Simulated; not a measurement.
# Sb2P2O10, a composed functional: a self-consistent calculation at fixed positions

Program: an electronic-structure code (development build), plane waves with its own PAW datasets. The cell matches entry 1530584 of the Crystallography Open Database, at 1.045 times its volume per atom.

## Input

Lengths are in Å, energies in eV and positions fractional. Keys for the starting density, mixing and convergence are left out.

```yaml
crystal:
  lattice:
    - [3.44576931, 4.07596302, 0.0]
    - [3.44576931, -4.07596302, 0.0]
    - [3.12327453, 0.0, -6.43211625]
  atoms:
    - { symbol: Sb, position: [0.0, 0.0, 0.0] }
    - { symbol: Sb, position: [0.0, 0.0, 0.5] }
    - { symbol: P, position: [0.3348, 0.6652, 0.75] }
    - { symbol: P, position: [0.6652, 0.3348, 0.25] }
    - { symbol: O, position: [0.8635, 0.3133, 0.3746] }
    - { symbol: O, position: [0.6867, 0.1365, 0.1254] }
    - { symbol: O, position: [0.1365, 0.6867, 0.6254] }
    - { symbol: O, position: [0.3133, 0.8635, 0.8746] }
    - { symbol: O, position: [0.6288, 0.7408, 0.5988] }
    - { symbol: O, position: [0.2592, 0.3712, 0.9012] }
    - { symbol: O, position: [0.3712, 0.2592, 0.4012] }
    - { symbol: O, position: [0.7408, 0.6288, 0.0988] }
    - { symbol: O, position: [0.9105, 0.0895, 0.75] }
    - { symbol: O, position: [0.0895, 0.9105, 0.25] }
kpoints:
  mp_grid: { grid: [4, 4, 3], shift: [0.0, 0.0, 0.0] }
magnetization:
  spin_polarized: false
scf:
  occupations: { method: gaussian, width: 0.0158 }
  lower_state_search: "off"
hamiltonian:
  pseudopotentials: { kind: paw }
  xc: { exchange: r2scan, correlation: pbesol }
basis:
  ecutwfc: 500
```

## Result

- Free energy: -20241.1681 eV per cell, -1445.7977 eV per atom (its zero depends on the PAW datasets)
- Energy extrapolated to zero smearing: -20241.1681 eV per cell
- Valence electrons: 100
- k-points at the start of the run: 17
- Spin: not polarised

Electrons near each atom are the smooth valence density's integral over a sphere (radii in Å: Sb 1.40, P 1.39, O 0.95). The spheres may overlap, only waves up to 11 Å⁻¹ are summed, and the values aren't ionic charges.

| Atom | Electrons |
|---|---|
| Sb 1 | 13.71 |
| Sb 2 | 13.71 |
| P 3 | 9.36 |
| P 4 | 9.36 |
| O 5 | 5.95 |
| O 6 | 5.95 |
| O 7 | 5.95 |
| O 8 | 5.95 |
| O 9 | 5.98 |
| O 10 | 5.98 |
| O 11 | 5.98 |
| O 12 | 5.98 |
| O 13 | 5.83 |
| O 14 | 5.83 |

Long-wave Fourier components of the smooth valence density, as its integral over the cell times exp(-iG·r), in electrons:

| h k l | d, Å | Re | Im |
|---|---|---|---|
| 0 1 0 | 4.934 | 23.9 | 0.00 |
| 1 0 0 | 4.934 | 23.9 | 0.00 |
| 0 1 1 | 4.804 | -11.3 | 0.00 |
| 1 0 1 | 4.804 | 11.3 | 0.00 |
| 1 -1 0 | 4.076 | 19.1 | 0.00 |
| 1 -1 1 | 3.443 | -15.1 | 0.00 |
| 1 -1 -1 | 3.443 | 15.1 | 0.00 |
| 0 1 -1 | 3.387 | 13.1 | 0.00 |
| 1 0 -1 | 3.387 | -13.1 | 0.00 |
| 1 0 2 | 3.263 | 26.6 | 0.00 |
| 0 1 2 | 3.263 | 26.6 | 0.00 |
| 0 0 2 | 3.216 | 11.2 | 0.00 |
| 1 1 0 | 3.100 | 25.6 | 0.00 |
| 1 1 2 | 2.973 | 4.82 | 0.00 |

This state isn't known to be the ground state.
